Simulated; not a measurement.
# Ag2Sm2, RPBE: a self-consistent calculation at fixed positions

Program: an electronic-structure code (development build), plane waves with its own PAW datasets. The cell is a crystal's, with a point defect. It was generated, and needn't be a real material.

## Input

Lengths are in Å, energies in eV and positions fractional. Keys for the starting density, mixing and convergence are left out.

```yaml
crystal:
  lattice:
    - [3.680325, -0.015661, -3.668721]
    - [-0.007982, 3.665443, 0.007678]
    - [3.681744, -0.000304, 3.67014]
  atoms:
    - { symbol: Ag, position: [0.014818, 0.996795, 0.984818] }
    - { symbol: Sm, position: [0.497288, 0.983019, 0.517942], spin: 5, spin_axis: [0.70822, -6.0e-05, 0.70599] }
    - { symbol: Sm, position: [0.002117, 0.522595, 0.513405], spin: -5, spin_axis: [0.70822, -6.0e-05, 0.70599] }
    - { symbol: Ag, position: [0.516565, 0.506765, 0.01029] }
kpoints:
  mp_grid: { grid: [4, 5, 4], shift: [0.0, 0.5, 0.5] }
magnetization:
  noncollinear: true
  spin_orbit: false
scf:
  occupations: { method: fermi_dirac }
hamiltonian:
  pseudopotentials: { kind: paw }
  xc: rpbe
basis:
  ecutwfc: 420
```

## Result

- Free energy: -31707.4346 eV per cell, -7926.8586 eV per atom (its zero depends on the PAW datasets)
- Energy extrapolated to zero smearing: -31707.2222 eV per cell
- Valence electrons: 70
- k-points at the start of the run: 40
- Spin: spinor wavefunctions
- Total spin moment of the cell: about (-9.5, 0.0, -9.4) μB

Electrons near each atom are the smooth valence density's integral over a sphere (radii in Å: Ag 1.40, Sm 1.40). The spheres may overlap, only waves up to 11 Å⁻¹ are summed, and the values aren't ionic charges. The spin moments are the program's own, under a smooth weight round each atom that overlaps its neighbours', so an atom can show some of a neighbour's spin and they needn't add up to the total.

| Atom | Electrons | Spin moment (x, y, z), μB |
|---|---|---|
| Ag 1 | 18.01 | -0.03, 0.00, -0.03 |
| Sm 2 | 13.92 | -3.96, 0.00, -3.94 |
| Sm 3 | 13.92 | -3.96, 0.00, -3.94 |
| Ag 4 | 18.00 | -0.03, 0.00, -0.03 |

Long-wave Fourier components of the smooth valence density, as its integral over the cell times exp(-iG·r), in electrons:

| h k l | d, Å | Re | Im |
|---|---|---|---|
| 0 0 1 | 5.199 | 7.62 | 3.01 |
| 1 0 0 | 5.197 | 0.02 | -0.21 |
| 1 0 1 | 3.681 | 0.21 | 2.49 |
| 1 0 -1 | 3.669 | -0.31 | -1.53 |
| 0 1 0 | 3.665 | 0.05 | 3.48 |
| 1 -1 0 | 3.004 | 7.83 | -2.55 |
| 0 1 -1 | 2.996 | 0.16 | -3.66 |
| 0 1 1 | 2.995 | -0.24 | 0.91 |
| 1 1 0 | 2.987 | 7.82 | -2.49 |
| 1 -1 1 | 2.603 | 37.3 | -2.77 |
| 0 0 2 | 2.599 | 37.0 | -2.27 |
| 1 -1 -1 | 2.599 | 37.0 | -0.54 |
| 2 0 0 | 2.598 | 37.0 | -4.34 |
| 1 1 1 | 2.592 | 36.9 | -3.77 |

This state isn't known to be the ground state. An open f shell has many self-consistent states, and a run often ends in a higher one.
